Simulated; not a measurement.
# HO6IrSr2, PBE: a self-consistent calculation at fixed positions

Program: an electronic-structure code (development build), plane waves with its own PAW datasets. The cell is a known structure type with other elements put in, then strained and with its atoms displaced. It was generated, and needn't be a real material.

## Input

Lengths are in Å, energies in eV and positions fractional. Keys for the starting density, mixing and convergence are left out.

```yaml
crystal:
  lattice:
    - [-2.9e-05, 3.851884, 3.84517]
    - [3.872454, 0.005395, 3.839745]
    - [3.887444, 3.861449, -0.009594]
  atoms:
    - { symbol: H, position: [0.026027, 0.969217, 0.962475] }
    - { symbol: O, position: [0.752965, 0.238652, 0.274312] }
    - { symbol: O, position: [0.209741, 0.747667, 0.27022] }
    - { symbol: O, position: [0.238446, 0.741047, 0.737822] }
    - { symbol: O, position: [0.686736, 0.303555, 0.763592] }
    - { symbol: O, position: [0.253386, 0.235857, 0.719146] }
    - { symbol: O, position: [0.732352, 0.719974, 0.270944] }
    - { symbol: Ir, position: [0.499558, 0.503061, 0.504388] }
    - { symbol: Sr, position: [0.250875, 0.26547, 0.24633] }
    - { symbol: Sr, position: [0.784193, 0.726498, 0.759994] }
kpoints:
  mp_grid: { grid: [4, 4, 4], shift: [0.0, 0.5, 0.5] }
magnetization:
  spin_polarized: false
scf:
  occupations: { method: fermi_dirac }
  lower_state_search: "off"
hamiltonian:
  pseudopotentials: { kind: paw }
  xc: pbe
basis:
  ecutwfc: 420
```

## Result

- Free energy: -22441.0738 eV per cell, -2244.1074 eV per atom (its zero depends on the PAW datasets)
- Energy extrapolated to zero smearing: -22440.9679 eV per cell
- Valence electrons: 74
- k-points at the start of the run: 32
- Spin: not polarised

Electrons near each atom are the smooth valence density's integral over a sphere (radii in Å: H 0.66, O 0.95, Ir 1.40, Sr 1.40). The spheres may overlap, only waves up to 11 Å⁻¹ are summed, and the values aren't ionic charges.

| Atom | Electrons |
|---|---|
| H 1 | 0.31 |
| O 2 | 5.64 |
| O 3 | 5.60 |
| O 4 | 5.74 |
| O 5 | 5.82 |
| O 6 | 5.62 |
| O 7 | 5.81 |
| Ir 8 | 17.76 |
| Sr 9 | 8.09 |
| Sr 10 | 8.10 |

Long-wave Fourier components of the smooth valence density, as its integral over the cell times exp(-iG·r), in electrons:

| h k l | d, Å | Re | Im |
|---|---|---|---|
| 0 0 1 | 4.471 | -14.7 | 0.48 |
| 1 0 0 | 4.456 | -11.6 | -0.68 |
| 1 1 1 | 4.456 | -12.6 | 0.66 |
| 0 1 0 | 4.448 | -15.9 | 0.52 |
| 0 1 1 | 3.880 | 9.78 | -1.57 |
| 1 0 1 | 3.854 | 10.8 | -0.24 |
| 1 1 0 | 3.847 | 10.5 | 1.59 |
| 1 1 2 | 2.740 | 8.76 | 0.84 |
| 1 0 -1 | 2.737 | 8.39 | 2.22 |
| 1 -1 0 | 2.729 | 9.79 | -5.34 |
| 1 2 1 | 2.727 | 9.16 | -5.76 |
| 0 1 -1 | 2.724 | 9.11 | 0.83 |
| 2 1 1 | 2.721 | 9.35 | -6.72 |
| 0 1 2 | 2.342 | -6.22 | -0.06 |

This state isn't known to be the ground state.
